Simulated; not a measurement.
# Tl2Ba3Cl2O5, a composed functional: a self-consistent calculation at fixed positions

Program: an electronic-structure code (development build), plane waves with its own PAW datasets. The cell is disordered. It was generated, and needn't be a real material.

## Input

Lengths are in Å, energies in eV and positions fractional. Keys for the starting density, mixing and convergence are left out.

```yaml
crystal:
  lattice:
    - [6.966157, 0.473216, -0.155269]
    - [1.41684, 5.650783, -0.4685]
    - [0.788465, -1.378682, 7.208025]
  atoms:
    - { symbol: Tl, position: [0.27216, 0.764118, 0.379877] }
    - { symbol: Tl, position: [0.306296, 0.891793, 0.017732] }
    - { symbol: Ba, position: [0.152977, 0.390775, 0.822469] }
    - { symbol: Ba, position: [0.725085, 0.063479, 0.815047] }
    - { symbol: Ba, position: [0.785036, 0.484535, 0.267094] }
    - { symbol: Cl, position: [0.789184, 0.016584, 0.385548] }
    - { symbol: Cl, position: [0.671127, 0.549827, 0.695814] }
    - { symbol: O, position: [0.491317, 0.009163, 0.476493] }
    - { symbol: O, position: [0.376886, 0.298711, 0.127934] }
    - { symbol: O, position: [0.011469, 0.175563, 0.488197] }
    - { symbol: O, position: [0.01974, 0.646453, 0.541782] }
    - { symbol: O, position: [0.202114, 0.323206, 0.350617] }
kpoints:
  mp_grid: { grid: [3, 4, 3], shift: [0.0, 0.0, 0.5] }
magnetization:
  spin_polarized: false
scf:
  occupations: { method: fermi_dirac }
  lower_state_search: "off"
hamiltonian:
  pseudopotentials: { kind: paw }
  xc: { exchange: rpbe, correlation: lda }
basis:
  ecutwfc: 420
```

## Result

- Free energy: -46264.3764 eV per cell, -3855.3647 eV per atom (its zero depends on the PAW datasets)
- Energy extrapolated to zero smearing: -46264.2883 eV per cell
- Valence electrons: 100
- k-points at the start of the run: 19
- Spin: not polarised

Electrons near each atom are the smooth valence density's integral over a sphere (radii in Å: Tl 1.40, Ba 1.40, Cl 1.28, O 0.95). The spheres may overlap, only waves up to 11 Å⁻¹ are summed, and the values aren't ionic charges.

| Atom | Electrons |
|---|---|
| Tl 1 | 11.24 |
| Tl 2 | 11.29 |
| Ba 3 | 7.37 |
| Ba 4 | 7.37 |
| Ba 5 | 7.37 |
| Cl 6 | 6.23 |
| Cl 7 | 6.29 |
| O 8 | 5.45 |
| O 9 | 5.46 |
| O 10 | 5.47 |
| O 11 | 5.48 |
| O 12 | 5.30 |

Long-wave Fourier components of the smooth valence density, as its integral over the cell times exp(-iG·r), in electrons:

| h k l | d, Å | Re | Im |
|---|---|---|---|
| 0 0 1 | 7.090 | -14.8 | -9.43 |
| 1 0 0 | 6.561 | 1.12 | -12.5 |
| 0 1 0 | 5.353 | 4.11 | -0.61 |
| 1 0 1 | 5.240 | -21.6 | -4.35 |
| 1 1 0 | 5.064 | -3.51 | -5.01 |
| 0 1 -1 | 4.963 | -0.20 | -2.18 |
| 1 0 -1 | 4.480 | 0.25 | -8.67 |
| 1 1 -1 | 4.410 | 4.40 | 1.56 |
| 1 1 1 | 3.882 | -2.38 | -5.70 |
| 0 1 1 | 3.808 | 0.94 | -4.64 |
| 1 -1 1 | 3.621 | -0.67 | -4.27 |
| 1 -1 0 | 3.598 | -12.9 | 2.69 |
| 0 0 2 | 3.545 | 7.49 | 14.8 |
| 0 1 -2 | 3.408 | 18.1 | -0.50 |

This state isn't known to be the ground state.
